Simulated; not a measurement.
# Au4N3Sr8, PBE: a self-consistent calculation at fixed positions

Program: an electronic-structure code (development build), plane waves with its own PAW datasets. The cell is a crystal's, with a point defect. It was generated, and needn't be a real material.

## Input

Lengths are in Å, energies in eV and positions fractional. Keys for the starting density, mixing and convergence are left out.

```yaml
crystal:
  lattice:
    - [7.715686, 0.065937, -0.005544]
    - [1.846261, -9.528221, 0.130495]
    - [0.003835, 0.072779, -5.354165]
  atoms:
    - { symbol: Au, position: [0.021297, 0.919667, 0.755364] }
    - { symbol: Au, position: [0.518537, 0.919418, 0.747135] }
    - { symbol: Au, position: [0.48242, 0.081303, 0.258317] }
    - { symbol: Au, position: [0.983187, 0.080334, 0.24294] }
    - { symbol: "N", position: [0.397071, 0.401928, 0.747803] }
    - { symbol: "N", position: [0.902804, 0.402729, 0.748038] }
    - { symbol: "N", position: [0.109124, 0.604458, 0.250597] }
    - { symbol: Sr, position: [0.115607, 0.566215, 0.756494] }
    - { symbol: Sr, position: [0.605843, 0.571808, 0.751785] }
    - { symbol: Sr, position: [0.396765, 0.431808, 0.251079] }
    - { symbol: Sr, position: [0.896074, 0.424403, 0.253004] }
    - { symbol: Sr, position: [0.201846, 0.195888, 0.754582] }
    - { symbol: Sr, position: [0.700972, 0.20075, 0.755109] }
    - { symbol: Sr, position: [0.296467, 0.805719, 0.240441] }
    - { symbol: Sr, position: [0.80464, 0.800476, 0.25152] }
kpoints:
  mp_grid: { grid: [3, 2, 4], shift: [0.0, 0.0, 0.0] }
magnetization:
  spin_polarized: false
scf:
  occupations: { method: fermi_dirac }
  lower_state_search: "off"
hamiltonian:
  pseudopotentials: { kind: paw }
  xc: pbe
basis:
  ecutwfc: 420
```

## Result

- Free energy: -82111.7949 eV per cell, -5474.1197 eV per atom (its zero depends on the PAW datasets)
- Energy extrapolated to zero smearing: -82111.7311 eV per cell
- Valence electrons: 171
- k-points at the start of the run: 14
- Spin: not polarised

Electrons near each atom are the smooth valence density's integral over a sphere (radii in Å: Au 1.40, N 1.02, Sr 1.40). The spheres may overlap, only waves up to 11 Å⁻¹ are summed, and the values aren't ionic charges.

| Atom | Electrons |
|---|---|
| Au 1 | 17.77 |
| Au 2 | 17.76 |
| Au 3 | 17.76 |
| Au 4 | 17.78 |
| N 5 | 4.66 |
| N 6 | 4.65 |
| N 7 | 4.64 |
| Sr 8 | 8.20 |
| Sr 9 | 8.16 |
| Sr 10 | 8.14 |
| Sr 11 | 8.12 |
| Sr 12 | 8.03 |
| Sr 13 | 8.03 |
| Sr 14 | 8.04 |
| Sr 15 | 8.01 |

Long-wave Fourier components of the smooth valence density, as its integral over the cell times exp(-iG·r), in electrons:

| h k l | d, Å | Re | Im |
|---|---|---|---|
| 0 1 0 | 9.541 | 30.2 | -3.10 |
| 1 0 0 | 7.587 | 3.90 | -4.20 |
| 1 1 0 | 6.547 | -0.41 | 4.40 |
| 1 -1 0 | 5.473 | -4.71 | 0.07 |
| 0 0 1 | 5.353 | 0.98 | 4.82 |
| 0 2 0 | 4.771 | 33.1 | 4.56 |
| 0 1 -1 | 4.724 | 8.04 | 4.47 |
| 0 1 1 | 4.615 | -7.42 | -3.64 |
| 1 2 0 | 4.417 | -2.04 | -4.57 |
| 1 0 1 | 4.387 | -0.09 | -4.47 |
| 1 0 -1 | 4.360 | 4.38 | 3.41 |
| 1 1 -1 | 4.171 | -2.07 | -1.09 |
| 1 1 1 | 4.117 | 6.70 | 0.48 |
| 1 -1 1 | 3.866 | 0.66 | 4.50 |

This state isn't known to be the ground state.
